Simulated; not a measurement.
# O7Be4Te, PBE: a self-consistent calculation at fixed positions

Program: an electronic-structure code (development build), plane waves with its own PAW datasets. The cell is strained, with displaced atoms. It was generated, and needn't be a real material.

## Input

Lengths are in Å, energies in eV and positions fractional. Keys for the starting density, mixing and convergence are left out.

```yaml
crystal:
  lattice:
    - [0.04306, 3.677892, 3.663486]
    - [3.736979, 0.005445, 3.701101]
    - [3.730582, 3.709109, 0.011842]
  atoms:
    - { symbol: O, position: [0.745202, 0.73773, 0.757677] }
    - { symbol: O, position: [0.759786, 0.257311, 0.251078] }
    - { symbol: O, position: [0.762174, 0.239776, 0.746485] }
    - { symbol: O, position: [0.241798, 0.750635, 0.738195] }
    - { symbol: O, position: [0.270884, 0.74376, 0.246132] }
    - { symbol: O, position: [0.741322, 0.760877, 0.254748] }
    - { symbol: O, position: [0.245223, 0.260756, 0.748419] }
    - { symbol: Be, position: [0.639502, 0.624399, 0.642623] }
    - { symbol: Be, position: [0.134907, 0.653719, 0.605761] }
    - { symbol: Be, position: [0.615417, 0.617327, 0.134223] }
    - { symbol: Be, position: [0.638384, 0.104812, 0.628414] }
    - { symbol: Te, position: [0.025844, 0.99866, 0.97171] }
kpoints:
  mp_grid: { grid: [4, 4, 4], shift: [0.5, 0.5, 0.5] }
magnetization:
  spin_polarized: false
scf:
  occupations: { method: fermi_dirac }
  lower_state_search: "off"
hamiltonian:
  pseudopotentials: { kind: paw }
  xc: pbe
basis:
  ecutwfc: 420
```

## Result

- Free energy: -11329.0344 eV per cell, -944.0862 eV per atom (its zero depends on the PAW datasets)
- Energy extrapolated to zero smearing: -11329.0344 eV per cell
- Valence electrons: 66
- k-points at the start of the run: 32
- Spin: not polarised

Electrons near each atom are the smooth valence density's integral over a sphere (radii in Å: O 0.95, Be 1.31, Te 1.40). The spheres may overlap, only waves up to 11 Å⁻¹ are summed, and the values aren't ionic charges.

| Atom | Electrons |
|---|---|
| O 1 | 6.07 |
| O 2 | 5.91 |
| O 3 | 5.99 |
| O 4 | 6.05 |
| O 5 | 6.01 |
| O 6 | 5.88 |
| O 7 | 5.98 |
| Be 8 | 5.13 |
| Be 9 | 5.47 |
| Be 10 | 5.66 |
| Be 11 | 4.83 |
| Te 12 | 16.04 |

Long-wave Fourier components of the smooth valence density, as the integral over the cell of the density times exp(-iG·r), in electrons:

| h k l | d, Å | Re | Im |
|---|---|---|---|
| 1 1 1 | 4.287 | 9.00 | -6.48 |
| 0 1 0 | 4.279 | 9.85 | 6.85 |
| 0 0 1 | 4.269 | 9.59 | 8.46 |
| 1 0 0 | 4.221 | 10.0 | 4.89 |
| 0 1 1 | 3.712 | 15.1 | 1.71 |
| 1 0 1 | 3.691 | 15.2 | 1.72 |
| 1 1 0 | 3.676 | 15.4 | -2.75 |
| 1 1 2 | 2.630 | 3.84 | 1.19 |
| 1 2 1 | 2.630 | 4.06 | 2.01 |
| 0 1 -1 | 2.614 | 3.81 | -1.29 |
| 1 -1 0 | 2.604 | 3.82 | 0.45 |
| 2 1 1 | 2.595 | 3.81 | 0.55 |
| 1 0 -1 | 2.595 | 3.41 | -3.55 |
| 1 2 2 | 2.248 | 8.03 | 4.73 |

This state isn't known to be the ground state.
